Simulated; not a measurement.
# Mo2Al2B2, a composed functional: a self-consistent calculation at fixed positions

Program: an electronic-structure code (development build), plane waves with its own PAW datasets. The cell is strained, with displaced atoms. It was generated, and needn't be a real material.

## Input

Lengths are in Å, energies in eV and positions fractional. Keys for the starting density, mixing and convergence are left out.

```yaml
crystal:
  lattice:
    - [3.154371, -0.049815, -0.036938]
    - [1.685592, -6.627624, -0.011861]
    - [0.035725, 0.002937, -3.014308]
  atoms:
    - { symbol: Mo, position: [0.410388, 0.187266, 0.711504] }
    - { symbol: Mo, position: [0.58348, 0.841965, 0.205751] }
    - { symbol: Al, position: [0.241691, 0.620937, 0.772405] }
    - { symbol: Al, position: [0.798134, 0.428355, 0.106221] }
    - { symbol: B, position: [0.880852, 0.087988, 0.222773] }
    - { symbol: B, position: [0.985988, 0.954189, 0.694984] }
kpoints:
  mp_grid: { grid: [4, 2, 4], shift: [0, 0, 0] }
magnetization:
  spin_polarized: false
scf:
  occupations: { method: fermi_dirac }
hamiltonian:
  pseudopotentials: { kind: paw }
  xc:
    exchange: hjs_pbesol
    correlation: pbesol
    exx: { coeff: 0.184, omega: 0.254 }
basis:
  ecutwfc: 420
```

## Result

The hybrid ran on the mesh above. Its free energy and density were then corrected to a 6×3×6 mesh, by adding the change that a PBEsol run showed between the two meshes.

- Free energy: -11184.3445 eV per cell, -1864.0574 eV per atom (its zero depends on the PAW datasets)
- Valence electrons: 40
- k-points at the start of the run: 20
- Spin: not polarised

Electrons near each atom are the smooth valence density's integral over a sphere (radii in Å: Mo 1.40, Al 1.40, B 1.15). The spheres may overlap, only waves up to 11 Å⁻¹ are summed, and the values aren't ionic charges.

| Atom | Electrons |
|---|---|
| Mo 1 | 13.48 |
| Mo 2 | 13.41 |
| Al 3 | 2.99 |
| Al 4 | 2.89 |
| B 5 | 3.72 |
| B 6 | 3.69 |

Long-wave Fourier components of the smooth valence density, as the integral over the cell of the density times exp(-iG·r), in electrons:

| h k l | d, Å | Re | Im |
|---|---|---|---|
| 0 1 0 | 6.600 | 12.4 | -1.10 |
| 0 2 0 | 3.300 | -6.87 | 1.00 |
| 1 1 0 | 3.089 | -10.4 | 1.76 |
| 1 0 0 | 3.044 | -10.9 | 0.90 |
| 0 0 1 | 3.014 | 0.65 | 0.25 |
| 0 1 -1 | 2.744 | -10.9 | 3.95 |
| 0 1 1 | 2.739 | 10.5 | 1.80 |
| 1 2 0 | 2.603 | 2.31 | 0.41 |
| 1 -1 0 | 2.524 | 1.75 | 0.91 |
| 0 2 -1 | 2.228 | -6.90 | 3.17 |
| 0 2 1 | 2.223 | 7.11 | 0.65 |
| 0 3 0 | 2.200 | -9.21 | 2.54 |
| 1 1 1 | 2.182 | -5.45 | -1.12 |
| 1 0 1 | 2.167 | 4.96 | 1.56 |

This state isn't known to be the ground state.
